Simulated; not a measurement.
# SnMn3F, B3LYP: a self-consistent calculation at fixed positions

Program: an electronic-structure code (development build), plane waves with its own PAW datasets. The cell is a known structure type with other elements put in, then strained and with its atoms displaced. It was generated, and needn't be a real material.

## Input

Lengths are in Å, energies in eV and positions fractional. Keys for the starting density, mixing and convergence are left out.

```yaml
crystal:
  lattice:
    - [4.118111, 0.115843, 0.004118]
    - [0.115843, 4.191844, 0.044718]
    - [0.004118, 0.044718, 4.102861]
  atoms:
    - { symbol: Sn, position: [0.984082, 0.05309, 0.952042], spin: 0.0 }
    - { symbol: Mn, position: [0.018159, 0.487573, 0.525115], spin: -4.5 }
    - { symbol: Mn, position: [0.495947, 0.030934, 0.503385], spin: -4.5 }
    - { symbol: Mn, position: [0.513718, 0.489935, 0.004503], spin: 4.5 }
    - { symbol: F, position: [0.471758, 0.536756, 0.488461], spin: 0.0 }
kpoints:
  mp_grid: { grid: [5, 4, 5], shift: [0, 0, 0] }
magnetization:
  spin_polarized: true
scf:
  occupations: { method: fermi_dirac, width: 0.0362 }
hamiltonian:
  pseudopotentials: { kind: paw }
  xc: b3lyp
basis:
  ecutwfc: 420
```

## Result

- Free energy: -18560.2562 eV per cell, -3712.0512 eV per atom (its zero depends on the PAW datasets)
- Energy extrapolated to zero smearing: -18560.2559 eV per cell
- Valence electrons: 66
- k-points at the start of the run: 51
- Spin: collinear
- Total spin moment of the cell: about -3.9 μB

Electrons near each atom are the smooth valence density's integral over a sphere (radii in Å: Sn 1.40, Mn 1.40, F 0.96). The spheres may overlap, only waves up to 11 Å⁻¹ are summed, and the values aren't ionic charges. The spin moments are the program's own, from other spheres that don't overlap.

| Atom | Electrons | Spin moment, μB |
|---|---|---|
| Sn 1 | 12.63 | 0.01 |
| Mn 2 | 14.62 | -3.31 |
| Mn 3 | 14.40 | -3.59 |
| Mn 4 | 14.42 | 3.58 |
| F 5 | 6.92 | -0.06 |

Long-wave Fourier components of the smooth valence density, as its integral over the cell times exp(-iG·r), in electrons:

| h k l | d, Å | Re | Im |
|---|---|---|---|
| 0 1 0 | 4.186 | -8.33 | -6.20 |
| 1 0 0 | 4.113 | -7.69 | -0.67 |
| 0 0 1 | 4.102 | -8.14 | 4.49 |
| 1 1 0 | 3.019 | 2.98 | -0.30 |
| 0 1 1 | 2.962 | 3.23 | -0.05 |
| 1 0 1 | 2.906 | 2.63 | 8.42 |
| 1 0 -1 | 2.903 | 2.81 | -0.40 |
| 0 1 -1 | 2.899 | 1.10 | -3.01 |
| 1 -1 0 | 2.856 | 2.13 | 3.59 |
| 1 1 1 | 2.451 | 28.9 | -3.59 |
| 1 1 -1 | 2.413 | 27.8 | -2.89 |
| 1 -1 -1 | 2.359 | 27.9 | 0.02 |
| 1 -1 1 | 2.329 | 25.8 | -0.81 |
| 0 2 0 | 2.093 | 31.0 | -6.07 |

This state isn't known to be the ground state.
